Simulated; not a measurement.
# Sr2MoFeO6, r2SCAN: a self-consistent calculation at fixed positions

Program: an electronic-structure code (development build), plane waves with its own PAW datasets. The cell is a slab in vacuum. It was generated, and needn't be a real material.

## Input

Lengths are in Å, energies in eV and positions fractional. Keys for the starting density, mixing and convergence are left out.

```yaml
crystal:
  lattice:
    - [5.593967, 0.0, 0.0]
    - [0.067417, -7.981275, 0.0]
    - [0.0, 0.0, 13.514892]
  atoms:
    - { symbol: Sr, position: [0.863235, 0.356724, 0.166361] }
    - { symbol: Sr, position: [0.856363, 0.892838, 0.164703] }
    - { symbol: Mo, position: [0.398725, 0.141781, 0.155189] }
    - { symbol: Fe, position: [0.376959, 0.622387, 0.163245] }
    - { symbol: O, position: [0.371513, 0.859612, 0.149837] }
    - { symbol: O, position: [0.387405, 0.37955, 0.170293] }
    - { symbol: O, position: [0.137833, 0.130297, 0.056094] }
    - { symbol: O, position: [0.592229, 0.131231, 0.046103] }
    - { symbol: O, position: [0.114178, 0.61767, 0.047038] }
    - { symbol: O, position: [0.642138, 0.615567, 0.045] }
kpoints:
  mp_grid: { grid: [3, 3, 1], shift: [0.5, 0.5, 0.0] }
magnetization:
  spin_polarized: false
scf:
  occupations: { method: fermi_dirac }
  lower_state_search: "off"
hamiltonian:
  pseudopotentials: { kind: paw }
  xc: r2scan
basis:
  ecutwfc: 500
```

## Result

- Free energy: -19966.1705 eV per cell, -1996.6171 eV per atom (its zero depends on the PAW datasets)
- Energy extrapolated to zero smearing: -19965.9775 eV per cell
- Valence electrons: 86
- k-points at the start of the run: 5
- Spin: not polarised

Electrons near each atom are the smooth valence density's integral over a sphere (radii in Å: Sr 1.40, Mo 1.40, Fe 1.40, O 0.95). The spheres may overlap, only waves up to 11 Å⁻¹ are summed, and the values aren't ionic charges.

| Atom | Electrons |
|---|---|
| Sr 1 | 7.96 |
| Sr 2 | 7.93 |
| Mo 3 | 13.04 |
| Fe 4 | 15.66 |
| O 5 | 5.56 |
| O 6 | 5.68 |
| O 7 | 5.49 |
| O 8 | 5.56 |
| O 9 | 5.30 |
| O 10 | 5.31 |

Long-wave Fourier components of the smooth valence density, as the integral over the cell of the density times exp(-iG·r), in electrons:

| h k l | d, Å | Re | Im |
|---|---|---|---|
| 0 0 1 | 13.515 | 54.6 | -57.5 |
| 0 1 0 | 7.981 | -2.83 | -0.79 |
| 0 1 1 | 6.872 | -1.79 | 1.94 |
| 0 1 -1 | 6.872 | -0.78 | -2.55 |
| 0 0 2 | 6.757 | -4.82 | -61.8 |
| 1 0 0 | 5.594 | -18.5 | -13.5 |
| 1 0 1 | 5.168 | -21.1 | 7.21 |
| 1 0 -1 | 5.168 | 0.97 | -22.4 |
| 0 1 2 | 5.157 | 1.56 | 1.40 |
| 0 1 -2 | 5.157 | 1.72 | -1.66 |
| 1 1 0 | 4.599 | 3.65 | 2.69 |
| 1 -1 0 | 4.563 | -0.28 | 2.64 |
| 0 0 3 | 4.505 | -34.2 | -21.6 |
| 1 1 1 | 4.354 | 2.80 | -3.81 |

This state isn't known to be the ground state. Spin polarisation was switched off, and a magnetic state may lie much lower.
